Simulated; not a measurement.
# N2O6H6Ga2, PBE: a self-consistent calculation at fixed positions

Program: an electronic-structure code (development build), plane waves with its own PAW datasets. The cell is a known structure type with other elements put in, then strained and with its atoms displaced. It was generated, and needn't be a real material.

## Input

Lengths are in Å, energies in eV and positions fractional. Keys for the starting density, mixing and convergence are left out.

```yaml
crystal:
  lattice:
    - [-5.17116, -0.111058, -0.08797]
    - [-0.111058, -5.256262, -0.002172]
    - [0.135212, 2.630098, 4.639925]
  atoms:
    - { symbol: "N", position: [0.767879, 0.333036, 0.170946] }
    - { symbol: "N", position: [0.217115, 0.843528, 0.181165] }
    - { symbol: O, position: [0.72702, 0.960589, 0.423832] }
    - { symbol: O, position: [0.276952, 0.454942, 0.416678] }
    - { symbol: O, position: [0.493681, 0.411279, 0.808577] }
    - { symbol: O, position: [0.500274, 0.913454, 0.825052] }
    - { symbol: H, position: [0.707719, 0.552763, 0.27125] }
    - { symbol: H, position: [0.278034, 0.714357, 0.267712] }
    - { symbol: H, position: [0.278918, 0.053359, 0.277719] }
    - { symbol: H, position: [0.719116, 0.222232, 0.271526] }
    - { symbol: Ga, position: [0.757588, 0.152823, 0.809154] }
    - { symbol: Ga, position: [0.256679, 0.65141, 0.813191] }
    - { symbol: H, position: [0.937898, 0.378154, 0.252553] }
    - { symbol: H, position: [0.073848, 0.87302, 0.235257] }
    - { symbol: O, position: [0.998136, 0.378175, 0.763197] }
    - { symbol: O, position: [0.983574, 0.898745, 0.779056] }
kpoints:
  mp_grid: { grid: [4, 4, 4], shift: [0.0, 0.5, 0.5] }
magnetization:
  spin_polarized: false
scf:
  occupations: { method: fermi_dirac }
  lower_state_search: "off"
hamiltonian:
  pseudopotentials: { kind: paw }
  xc: pbe
basis:
  ecutwfc: 420
```

## Result

- Free energy: -11815.4992 eV per cell, -738.4687 eV per atom (its zero depends on the PAW datasets)
- Energy extrapolated to zero smearing: -11815.2163 eV per cell
- Valence electrons: 78
- k-points at the start of the run: 32
- Spin: not polarised

Electrons near each atom are the smooth valence density's integral over a sphere (radii in Å: N 1.02, O 0.95, H 0.66, Ga 1.40). The spheres may overlap, only waves up to 11 Å⁻¹ are summed, and the values aren't ionic charges.

| Atom | Electrons |
|---|---|
| N 1 | 5.79 |
| N 2 | 5.92 |
| O 3 | 5.47 |
| O 4 | 5.45 |
| O 5 | 5.63 |
| O 6 | 5.51 |
| H 7 | 0.89 |
| H 8 | 0.93 |
| H 9 | 0.94 |
| H 10 | 0.95 |
| Ga 11 | 15.05 |
| Ga 12 | 14.53 |
| H 13 | 1.11 |
| H 14 | 1.53 |
| O 15 | 5.52 |
| O 16 | 5.63 |

Long-wave Fourier components of the smooth valence density, as its integral over the cell times exp(-iG·r), in electrons:

| h k l | d, Å | Re | Im |
|---|---|---|---|
| 1 0 0 | 5.165 | 0.52 | 0.41 |
| 0 0 1 | 4.637 | 7.97 | 23.0 |
| 0 1 0 | 4.571 | 0.65 | -0.95 |
| 0 1 -1 | 4.570 | -0.13 | 0.47 |
| 1 1 -1 | 3.518 | 21.0 | -14.7 |
| 1 0 -1 | 3.511 | 0.11 | 0.12 |
| 1 1 0 | 3.458 | 21.6 | 14.6 |
| 1 0 1 | 3.393 | -1.43 | -0.31 |
| 1 -1 0 | 3.389 | -19.0 | 16.1 |
| 1 -1 1 | 3.335 | -22.6 | -12.8 |
| 0 1 1 | 2.664 | 1.02 | 0.59 |
| 0 1 -2 | 2.664 | 1.15 | 0.21 |
| 0 2 -1 | 2.626 | -15.2 | -1.60 |
| 2 0 0 | 2.583 | -15.3 | 2.18 |

This state isn't known to be the ground state.
